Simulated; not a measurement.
# Sb2P2O10, PBE: a self-consistent calculation at fixed positions

Program: an electronic-structure code (development build), plane waves with its own PAW datasets. The cell is strained, with displaced atoms. It was generated, and needn't be a real material.

## Input

Lengths are in Å, energies in eV and positions fractional. Keys for the starting density, mixing and convergence are left out.

```yaml
crystal:
  lattice:
    - [3.508766, 4.075344, -0.040241]
    - [3.436007, -4.013834, -0.017743]
    - [3.201518, 0.045628, -6.494306]
  atoms:
    - { symbol: Sb, position: [0.994526, 0.006951, 0.99399] }
    - { symbol: Sb, position: [0.000997, 0.006651, 0.504772] }
    - { symbol: P, position: [0.341927, 0.665761, 0.757465] }
    - { symbol: P, position: [0.673434, 0.351983, 0.253392] }
    - { symbol: O, position: [0.855106, 0.318112, 0.364996] }
    - { symbol: O, position: [0.702176, 0.163574, 0.128676] }
    - { symbol: O, position: [0.143022, 0.680583, 0.625801] }
    - { symbol: O, position: [0.306663, 0.848757, 0.871602] }
    - { symbol: O, position: [0.619238, 0.733797, 0.599146] }
    - { symbol: O, position: [0.24895, 0.371354, 0.898323] }
    - { symbol: O, position: [0.387316, 0.26183, 0.422299] }
    - { symbol: O, position: [0.747868, 0.636722, 0.090193] }
    - { symbol: O, position: [0.908884, 0.095244, 0.737213] }
    - { symbol: O, position: [0.095646, 0.909345, 0.252598] }
kpoints:
  mp_grid: { grid: [4, 4, 3], shift: [0.0, 0.0, 0.0] }
magnetization:
  spin_polarized: false
scf:
  occupations: { method: cold, width: 0.0333 }
  lower_state_search: "off"
hamiltonian:
  pseudopotentials: { kind: paw }
  xc: pbe
basis:
  ecutwfc: 420
```

## Result

- Free energy: -20152.5522 eV per cell, -1439.4680 eV per atom (its zero depends on the PAW datasets)
- Energy extrapolated to zero smearing: -20152.5522 eV per cell
- Valence electrons: 100
- k-points at the start of the run: 26
- Spin: not polarised

Electrons near each atom are the smooth valence density's integral over a sphere (radii in Å: Sb 1.40, P 1.39, O 0.95). The spheres may overlap, only waves up to 11 Å⁻¹ are summed, and the values aren't ionic charges.

| Atom | Electrons |
|---|---|
| Sb 1 | 13.59 |
| Sb 2 | 13.70 |
| P 3 | 10.26 |
| P 4 | 10.34 |
| O 5 | 6.04 |
| O 6 | 5.97 |
| O 7 | 5.83 |
| O 8 | 6.03 |
| O 9 | 5.94 |
| O 10 | 5.99 |
| O 11 | 5.88 |
| O 12 | 5.95 |
| O 13 | 5.81 |
| O 14 | 5.67 |

Long-wave Fourier components of the smooth valence density, as the integral over the cell of the density times exp(-iG·r), in electrons:

| h k l | d, Å | Re | Im |
|---|---|---|---|
| 0 0 1 | 6.467 | -0.73 | 1.58 |
| 1 0 0 | 4.955 | 24.1 | 0.62 |
| 0 1 0 | 4.890 | 21.8 | -0.99 |
| 1 0 1 | 4.878 | 14.4 | 0.66 |
| 0 1 1 | 4.794 | -12.2 | 1.40 |
| 1 -1 0 | 4.044 | 17.7 | 1.04 |
| 1 1 1 | 3.470 | -0.98 | -0.84 |
| 1 -1 1 | 3.437 | -16.4 | 2.20 |
| 1 -1 -1 | 3.421 | 15.7 | -0.71 |
| 1 0 -1 | 3.385 | -12.6 | 0.62 |
| 0 1 -1 | 3.372 | 12.4 | 0.00 |
| 1 0 2 | 3.312 | 25.5 | -0.67 |
| 0 1 2 | 3.279 | 24.7 | -1.24 |
| 0 0 2 | 3.234 | 11.7 | -0.59 |

This state isn't known to be the ground state.
